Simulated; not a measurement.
# Pd, PBE: a self-consistent calculation at fixed positions

Program: an electronic-structure code (development build), plane waves with its own PAW datasets. The system is an isolated atom, molecule or cluster in a periodic box.

## Input

Lengths are in Å, energies in eV and positions fractional. Keys for the starting density, mixing and convergence are left out.

```yaml
crystal:
  lattice:
    - [7.134691, 0.0, 0.0]
    - [0.0, 8.748271, 0.0]
    - [0.0, 0.0, 5.915123]
  atoms:
    - { symbol: Pd, position: [0.883455, 0.515298, 0.864266] }
kpoints:
  mp_grid: { grid: [1, 1, 1], shift: [0.0, 0.0, 0.0] }
magnetization:
  spin_polarized: false
scf:
  occupations: { method: fermi_dirac }
  lower_state_search: "off"
hamiltonian:
  pseudopotentials: { kind: paw }
  xc: pbe
basis:
  ecutwfc: 420
```

## Result

- Free energy: -6969.1999 eV per cell, -6969.1999 eV per atom (its zero depends on the PAW datasets)
- Energy extrapolated to zero smearing: -6969.1428 eV per cell
- Valence electrons: 18
- k-points at the start of the run: 1
- Spin: not polarised

Electrons near each atom are the smooth valence density's integral over a sphere (radii in Å: Pd 1.40). The spheres may overlap, only waves up to 11 Å⁻¹ are summed, and the values aren't ionic charges.

| Atom | Electrons |
|---|---|
| Pd 1 | 16.96 |

Long-wave Fourier components of the smooth valence density, as its integral over the cell times exp(-iG·r), in electrons:

| h k l | d, Å | Re | Im |
|---|---|---|---|
| 0 1 0 | 8.748 | -16.9 | 1.63 |
| 1 0 0 | 7.135 | 12.3 | 11.1 |
| 0 0 1 | 5.915 | 10.5 | 12.0 |
| 1 1 0 | 5.529 | -12.6 | -9.35 |
| 1 -1 0 | 5.529 | -10.6 | -11.6 |
| 0 1 1 | 4.900 | -11.0 | -10.4 |
| 0 1 -1 | 4.900 | -8.83 | 12.3 |
| 1 0 1 | 4.554 | -0.21 | 14.8 |
| 1 0 -1 | 4.554 | 14.7 | -1.78 |
| 0 2 0 | 4.374 | 14.3 | -2.79 |
| 1 1 1 | 4.039 | -1.15 | -14.0 |
| 1 1 -1 | 4.039 | -13.8 | 3.03 |
| 1 -1 1 | 4.039 | 1.55 | -14.0 |
| 1 -1 -1 | 4.039 | -14.1 | 0.34 |

This state isn't known to be the ground state.
